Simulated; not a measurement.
# Se8In4Zn2, r2SCAN: a self-consistent calculation at fixed positions

Program: an electronic-structure code (development build), plane waves with its own PAW datasets. The cell is a slab in vacuum. It was generated, and needn't be a real material.

## Input

Lengths are in Å, energies in eV and positions fractional. Keys for the starting density, mixing and convergence are left out.

```yaml
crystal:
  lattice:
    - [5.688043, 0.0, 0.0]
    - [-0.089326, 5.785973, 0.0]
    - [0.0, 0.0, 26.9692325]
  atoms:
    - { symbol: Se, position: [0.87617, 0.534393, 0.36725519] }
    - { symbol: Se, position: [0.351885, 0.959772, 0.5860297] }
    - { symbol: Se, position: [0.402534, 0.46744, 0.47319604] }
    - { symbol: Se, position: [0.877881, 0.89238, 0.67813745] }
    - { symbol: Se, position: [0.451666, 0.013286, 0.36829145] }
    - { symbol: Se, position: [0.912971, 0.401824, 0.58138559] }
    - { symbol: Se, position: [0.894584, 0.013203, 0.47404389] }
    - { symbol: Se, position: [0.422643, 0.444447, 0.68482603] }
    - { symbol: In, position: [0.201676, 0.300302, 0.31517397] }
    - { symbol: In, position: [0.651034, 0.725672, 0.52859603] }
    - { symbol: Zn, position: [0.654714, 0.258208, 0.42313268] }
    - { symbol: Zn, position: [0.152886, 0.682183, 0.63104336] }
    - { symbol: In, position: [0.166162, 0.7701, 0.42240636] }
    - { symbol: In, position: [0.66018, 0.17488, 0.62730894] }
kpoints:
  mp_grid: { grid: [3, 3, 1], shift: [0.0, 0.0, 0.0] }
magnetization:
  spin_polarized: false
scf:
  occupations: { method: fermi_dirac }
  lower_state_search: "off"
hamiltonian:
  pseudopotentials: { kind: paw }
  xc: r2scan
efield:
  axis: 3
  dipole_correction: true
  amplitude: -0.083
basis:
  ecutwfc: 500
```

## Result

- Free energy: -72928.9051 eV per cell, -5209.2075 eV per atom (its zero depends on the PAW datasets)
- Energy extrapolated to zero smearing: -72928.7808 eV per cell
- Valence electrons: 204
- k-points at the start of the run: 5
- Spin: not polarised

Electrons near each atom are the smooth valence density's integral over a sphere (radii in Å: Se 1.40, In 1.40, Zn 1.40). The spheres may overlap, only waves up to 11 Å⁻¹ are summed, and the values aren't ionic charges.

| Atom | Electrons |
|---|---|
| Se 1 | 15.05 |
| Se 2 | 15.19 |
| Se 3 | 15.16 |
| Se 4 | 14.97 |
| Se 5 | 15.13 |
| Se 6 | 15.17 |
| Se 7 | 15.12 |
| Se 8 | 14.85 |
| In 9 | 11.34 |
| In 10 | 11.41 |
| Zn 11 | 11.48 |
| Zn 12 | 11.42 |
| In 13 | 11.49 |
| In 14 | 11.79 |

Long-wave Fourier components of the smooth valence density, as the integral over the cell of the density times exp(-iG·r), in electrons:

| h k l | d, Å | Re | Im |
|---|---|---|---|
| 0 0 1 | 26.969 | -150 | 13.1 |
| 0 0 2 | 13.485 | 37.4 | -8.95 |
| 0 0 3 | 8.990 | 43.0 | -8.83 |
| 0 0 4 | 6.742 | -47.4 | 20.7 |
| 0 1 0 | 5.786 | -3.31 | -2.31 |
| 1 0 0 | 5.687 | -5.86 | 3.86 |
| 0 1 1 | 5.657 | -11.9 | 0.40 |
| 0 1 -1 | 5.657 | 12.1 | -3.07 |
| 1 0 1 | 5.565 | -2.32 | -8.77 |
| 1 0 -1 | 5.565 | 12.8 | -5.56 |
| 0 0 5 | 5.394 | 9.79 | -15.8 |
| 0 1 2 | 5.317 | 14.5 | 4.66 |
| 0 1 -2 | 5.317 | -5.56 | 9.82 |
| 1 0 2 | 5.240 | 0.30 | 10.2 |

This state isn't known to be the ground state.
